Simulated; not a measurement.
# Li8Ca4, PBE: a self-consistent calculation at fixed positions

Program: an electronic-structure code (development build), plane waves with its own PAW datasets. The cell is a slab in vacuum. It was generated, and needn't be a real material.

## Input

Lengths are in Å, energies in eV and positions fractional. Keys for the starting density, mixing and convergence are left out.

```yaml
crystal:
  lattice:
    - [6.10669, 0.0, 0.0]
    - [-3.103469, 5.408062, 0.0]
    - [0.0, 0.0, 26.78766744]
  atoms:
    - { symbol: Li, position: [0.783217, 0.752649, 0.40010886] }
    - { symbol: Li, position: [0.011868, 0.440756, 0.58718262] }
    - { symbol: Li, position: [0.889146, 0.091086, 0.49102267] }
    - { symbol: Li, position: [0.19688, 0.81542, 0.68268981] }
    - { symbol: Li, position: [0.766973, 0.259538, 0.39050821] }
    - { symbol: Li, position: [0.028314, 0.929124, 0.59012377] }
    - { symbol: Li, position: [0.270777, 0.290237, 0.39622215] }
    - { symbol: Li, position: [0.533836, 0.925923, 0.58939139] }
    - { symbol: Ca, position: [0.212329, 0.74089, 0.46154805] }
    - { symbol: Ca, position: [0.49486, 0.445034, 0.6600754] }
    - { symbol: Ca, position: [0.257909, 0.739779, 0.3173102] }
    - { symbol: Ca, position: [0.568692, 0.452206, 0.5179808] }
kpoints:
  mp_grid: { grid: [4, 4, 1], shift: [0.0, 0.0, 0.0] }
magnetization:
  spin_polarized: false
scf:
  occupations: { method: fermi_dirac }
  lower_state_search: "off"
hamiltonian:
  pseudopotentials: { kind: paw }
  xc: pbe
efield:
  axis: 3
  dipole_correction: true
  amplitude: -0.286
basis:
  ecutwfc: 420
```

## Result

- Free energy: -8902.5649 eV per cell, -741.8804 eV per atom (its zero depends on the PAW datasets)
- Energy extrapolated to zero smearing: -8902.3801 eV per cell
- Valence electrons: 64
- k-points at the start of the run: 10
- Spin: not polarised

Electrons near each atom are the smooth valence density's integral over a sphere (radii in Å: Li 1.40, Ca 1.40). The spheres may overlap, only waves up to 11 Å⁻¹ are summed, and the values aren't ionic charges.

| Atom | Electrons |
|---|---|
| Li 1 | 2.47 |
| Li 2 | 2.46 |
| Li 3 | 2.47 |
| Li 4 | 2.37 |
| Li 5 | 2.43 |
| Li 6 | 2.47 |
| Li 7 | 2.44 |
| Li 8 | 2.45 |
| Ca 9 | 8.32 |
| Ca 10 | 8.27 |
| Ca 11 | 8.25 |
| Ca 12 | 8.31 |

Long-wave Fourier components of the smooth valence density, as its integral over the cell times exp(-iG·r), in electrons:

| h k l | d, Å | Re | Im |
|---|---|---|---|
| 0 0 1 | 26.788 | -47.7 | 0.02 |
| 0 0 2 | 13.394 | 14.5 | -0.42 |
| 0 0 3 | 8.929 | 6.27 | 0.06 |
| 0 0 4 | 6.697 | -3.56 | 2.23 |
| 0 1 0 | 5.408 | -11.4 | 10.4 |
| 0 0 5 | 5.357 | -8.76 | -4.93 |
| 1 -1 0 | 5.339 | -2.89 | -6.29 |
| 0 1 1 | 5.301 | 15.5 | -10.0 |
| 0 1 -1 | 5.301 | 1.33 | -1.93 |
| 1 0 0 | 5.296 | -7.79 | -10.6 |
| 1 -1 1 | 5.236 | 4.68 | 16.4 |
| 1 -1 -1 | 5.236 | -3.22 | -6.68 |
| 1 0 1 | 5.196 | -0.39 | -0.76 |
| 1 0 -1 | 5.196 | 10.2 | 10.7 |

This state isn't known to be the ground state.
